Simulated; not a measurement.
# Zn6Tb2, PBE +U: a self-consistent calculation at fixed positions

Program: an electronic-structure code (development build), plane waves with its own PAW datasets. The cell is a known structure type with other elements put in, at an estimated volume. It was generated, and needn't be a real material.

## Input

Lengths are in Å, energies in eV and positions fractional. Keys for the starting density, mixing and convergence are left out.

```yaml
crystal:
  lattice:
    - [0.0, 3.56007153, 3.56007153]
    - [7.12014305, 0.0, 7.12014305]
    - [3.56007153, 3.56007153, 0.0]
  atoms:
    - { symbol: Zn, position: [0.5, 0.25, 0.5], spin: 0.0 }
    - { symbol: Zn, position: [0.5, 0.75, 0.5], spin: 0.0 }
    - { symbol: Zn, position: [0.25, 0.125, 0.25], spin: 0.0 }
    - { symbol: Zn, position: [0.25, 0.625, 0.25], spin: 0.0 }
    - { symbol: Zn, position: [0.75, 0.375, 0.75], spin: 0.0 }
    - { symbol: Zn, position: [0.75, 0.875, 0.75], spin: 0.0 }
    - { symbol: Tb, position: [0.0, 0.0, 0.0], spin: 6.0 }
    - { symbol: Tb, position: [0.0, 0.5, 0.0], spin: -6.0 }
kpoints:
  mp_grid: { grid: [5, 3, 5], shift: [0.5, 0.0, 0.5] }
magnetization:
  spin_polarized: true
scf:
  occupations: { method: fermi_dirac }
hamiltonian:
  pseudopotentials: { kind: paw }
  xc: pbe
  hubbard:
    projectors: all-electron-ortho-atomic
    sites: [{ species: Tb, l: f, u: 2.82, j: 0.82 }]
basis:
  ecutwfc: 420
```

## Result

- Free energy: -39802.6719 eV per cell, -4975.3340 eV per atom (its zero depends on the PAW datasets)
- Energy extrapolated to zero smearing: -39802.5692 eV per cell
- Valence electrons: 110
- k-points at the start of the run: 24
- Spin: collinear
- Total spin moment of the cell: about 0.0 μB

Electrons near each atom are the smooth valence density's integral over a sphere (radii in Å: Zn 1.40, Tb 1.40). The spheres may overlap, only waves up to 11 Å⁻¹ are summed, and the values aren't ionic charges. The spin moments are the program's own, from other spheres that don't overlap.

| Atom | Electrons | Spin moment, μB |
|---|---|---|
| Zn 1 | 11.03 | 0.00 |
| Zn 2 | 11.03 | 0.00 |
| Zn 3 | 11.11 | 0.00 |
| Zn 4 | 11.11 | 0.00 |
| Zn 5 | 11.11 | 0.00 |
| Zn 6 | 11.11 | 0.00 |
| Tb 7 | 16.73 | 5.78 |
| Tb 8 | 16.73 | -5.78 |

Long-wave Fourier components of the smooth valence density, as the integral over the cell of the density times exp(-iG·r), in electrons:

| h k l | d, Å | Re | Im |
|---|---|---|---|
| 0 0 1 | 4.111 | 8.55 | 0.00 |
| 1 0 0 | 4.111 | 8.55 | 0.00 |
| 1 2 1 | 4.111 | 8.54 | 0.00 |
| 0 2 0 | 4.111 | 8.56 | 0.00 |
| 0 2 1 | 3.560 | 7.48 | 0.00 |
| 1 0 1 | 3.560 | 7.48 | 0.00 |
| 1 2 0 | 3.560 | 7.48 | 0.00 |
| 1 0 -1 | 2.517 | 65.1 | 0.00 |
| 1 2 2 | 2.517 | 65.1 | 0.00 |
| 2 2 1 | 2.517 | 65.1 | 0.00 |
| 1 4 1 | 2.517 | 65.1 | 0.00 |
| 1 -2 0 | 2.517 | 65.1 | 0.00 |
| 0 2 -1 | 2.517 | 65.1 | 0.00 |
| 0 2 2 | 2.147 | 3.42 | 0.00 |

This state isn't known to be the ground state. An open f shell has many self-consistent states, and a run often ends in a higher one.
